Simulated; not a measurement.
# Mn2Cl6Sn, PBE: a self-consistent calculation at fixed positions

Program: an electronic-structure code (development build), plane waves with its own PAW datasets. The cell is a known structure type with other elements put in, then strained and with its atoms displaced. It was generated, and needn't be a real material.

## Input

Lengths are in Å, energies in eV and positions fractional. Keys for the starting density, mixing and convergence are left out.

```yaml
crystal:
  lattice:
    - [0.054797, 4.473549, 4.679739]
    - [4.522588, -0.053661, 4.788196]
    - [4.532697, 4.592116, -0.063769]
  atoms:
    - { symbol: Mn, position: [0.257943, 0.22299, 0.239787] }
    - { symbol: Mn, position: [0.764101, 0.744422, 0.755304] }
    - { symbol: Cl, position: [0.7533, 0.236344, 0.26023] }
    - { symbol: Cl, position: [0.227509, 0.761877, 0.254067] }
    - { symbol: Cl, position: [0.24003, 0.768408, 0.75766] }
    - { symbol: Cl, position: [0.771598, 0.237942, 0.764505] }
    - { symbol: Cl, position: [0.241212, 0.253565, 0.725107] }
    - { symbol: Cl, position: [0.778145, 0.745919, 0.222118] }
    - { symbol: Sn, position: [0.980378, 0.006093, 0.005725] }
kpoints:
  mp_grid: { grid: [4, 4, 4], shift: [0.0, 0.5, 0.5] }
magnetization:
  spin_polarized: false
scf:
  occupations: { method: fermi_dirac }
  lower_state_search: "off"
hamiltonian:
  pseudopotentials: { kind: paw }
  xc: pbe
basis:
  ecutwfc: 420
```

## Result

- Free energy: -20290.7878 eV per cell, -2254.5320 eV per atom (its zero depends on the PAW datasets)
- Energy extrapolated to zero smearing: -20290.2219 eV per cell
- Valence electrons: 86
- k-points at the start of the run: 32
- Spin: not polarised

Electrons near each atom are the smooth valence density's integral over a sphere (radii in Å: Mn 1.40, Cl 1.28, Sn 1.40). The spheres may overlap, only waves up to 11 Å⁻¹ are summed, and the values aren't ionic charges.

| Atom | Electrons |
|---|---|
| Mn 1 | 13.66 |
| Mn 2 | 13.66 |
| Cl 3 | 6.37 |
| Cl 4 | 6.32 |
| Cl 5 | 6.38 |
| Cl 6 | 6.49 |
| Cl 7 | 6.24 |
| Cl 8 | 6.35 |
| Sn 9 | 13.37 |

Long-wave Fourier components of the smooth valence density, as its integral over the cell times exp(-iG·r), in electrons:

| h k l | d, Å | Re | Im |
|---|---|---|---|
| 0 0 1 | 5.389 | 13.0 | -0.35 |
| 0 1 0 | 5.370 | 14.8 | -0.27 |
| 1 1 1 | 5.295 | 10.3 | 0.36 |
| 1 0 0 | 5.209 | 14.9 | 1.21 |
| 1 1 0 | 4.763 | -3.70 | 0.82 |
| 1 0 1 | 4.557 | -3.85 | 3.57 |
| 0 1 1 | 4.500 | -3.81 | -1.84 |
| 0 1 -1 | 3.355 | 22.7 | 3.09 |
| 1 2 1 | 3.288 | 22.0 | 2.56 |
| 1 0 -1 | 3.255 | 22.5 | 1.16 |
| 2 1 1 | 3.233 | 22.4 | 0.86 |
| 1 1 2 | 3.225 | 21.8 | 5.22 |
| 1 -1 0 | 3.179 | 22.0 | -3.05 |
| 1 2 0 | 2.879 | 5.40 | -0.03 |

This state isn't known to be the ground state.
